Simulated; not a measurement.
# CrRb2F6, PBE: a self-consistent calculation at fixed positions

Program: an electronic-structure code (development build), plane waves with its own PAW datasets. The cell is a known structure type with other elements put in, at an estimated volume. It was generated, and needn't be a real material.

## Input

Lengths are in Å, energies in eV and positions fractional. Keys for the starting density, mixing and convergence are left out.

```yaml
crystal:
  lattice:
    - [0.0, 4.26034525, 4.26034525]
    - [4.26034525, 0.0, 4.26034525]
    - [4.26034525, 4.26034525, 0.0]
  atoms:
    - { symbol: Cr, position: [0.0, 0.0, 0.0], spin: -0.07 }
    - { symbol: Rb, position: [0.25, 0.25, 0.25], spin: 0.6 }
    - { symbol: Rb, position: [0.75, 0.75, 0.75], spin: 0.6 }
    - { symbol: F, position: [0.781274711, 0.218725289, 0.218725289], spin: 0.6 }
    - { symbol: F, position: [0.218725289, 0.781274711, 0.781274711], spin: 0.6 }
    - { symbol: F, position: [0.218725289, 0.781274711, 0.218725289], spin: 0.6 }
    - { symbol: F, position: [0.781274711, 0.218725289, 0.781274711], spin: 0.6 }
    - { symbol: F, position: [0.218725289, 0.218725289, 0.781274711], spin: 0.6 }
    - { symbol: F, position: [0.781274711, 0.781274711, 0.218725289], spin: 0.6 }
kpoints:
  mp_grid: { grid: [4, 4, 4], shift: [0.0, 0.0, 0.0] }
magnetization:
  spin_polarized: true
scf:
  occupations: { method: fermi_dirac, width: 0.021 }
hamiltonian:
  pseudopotentials: { kind: paw }
  xc: pbe
basis:
  ecutwfc: 420
```

## Result

- Free energy: -14770.7009 eV per cell, -1641.1890 eV per atom (its zero depends on the PAW datasets)
- Energy extrapolated to zero smearing: -14770.7002 eV per cell
- Valence electrons: 74
- k-points at the start of the run: 36 (the crystal's symmetry wasn't imposed)
- Spin: collinear
- Total spin moment of the cell: about -2.0 μB

Electrons near each atom are the smooth valence density's integral over a sphere (radii in Å: Cr 1.40, Rb 1.40, F 0.96). The spheres may overlap, only waves up to 11 Å⁻¹ are summed, and the values aren't ionic charges. The spin moments are the program's own, from other spheres that don't overlap.

| Atom | Electrons | Spin moment, μB |
|---|---|---|
| Cr 1 | 14.81 | -1.60 |
| Rb 2 | 7.46 | 0.00 |
| Rb 3 | 7.46 | 0.00 |
| F 4 | 6.69 | -0.01 |
| F 5 | 6.69 | -0.01 |
| F 6 | 6.69 | -0.01 |
| F 7 | 6.69 | -0.01 |
| F 8 | 6.69 | -0.01 |
| F 9 | 6.69 | -0.01 |

Long-wave Fourier components of the smooth valence density, as its integral over the cell times exp(-iG·r), in electrons:

| h k l | d, Å | Re | Im |
|---|---|---|---|
| 0 0 1 | 4.919 | 19.0 | 0.00 |
| 0 1 0 | 4.919 | 19.0 | 0.00 |
| 1 0 0 | 4.919 | 19.0 | 0.00 |
| 1 1 1 | 4.919 | 19.0 | 0.00 |
| 0 1 1 | 4.260 | 12.7 | 0.00 |
| 1 0 1 | 4.260 | 12.7 | 0.00 |
| 1 1 0 | 4.260 | 12.7 | 0.00 |
| 0 1 -1 | 3.013 | 8.28 | 0.00 |
| 1 0 -1 | 3.013 | 8.21 | 0.00 |
| 1 1 2 | 3.013 | 8.21 | 0.00 |
| 1 2 1 | 3.013 | 8.28 | 0.00 |
| 1 -1 0 | 3.013 | 8.28 | 0.00 |
| 2 1 1 | 3.013 | 8.21 | 0.00 |
| 0 1 2 | 2.569 | 6.50 | 0.00 |

This state isn't known to be the ground state.
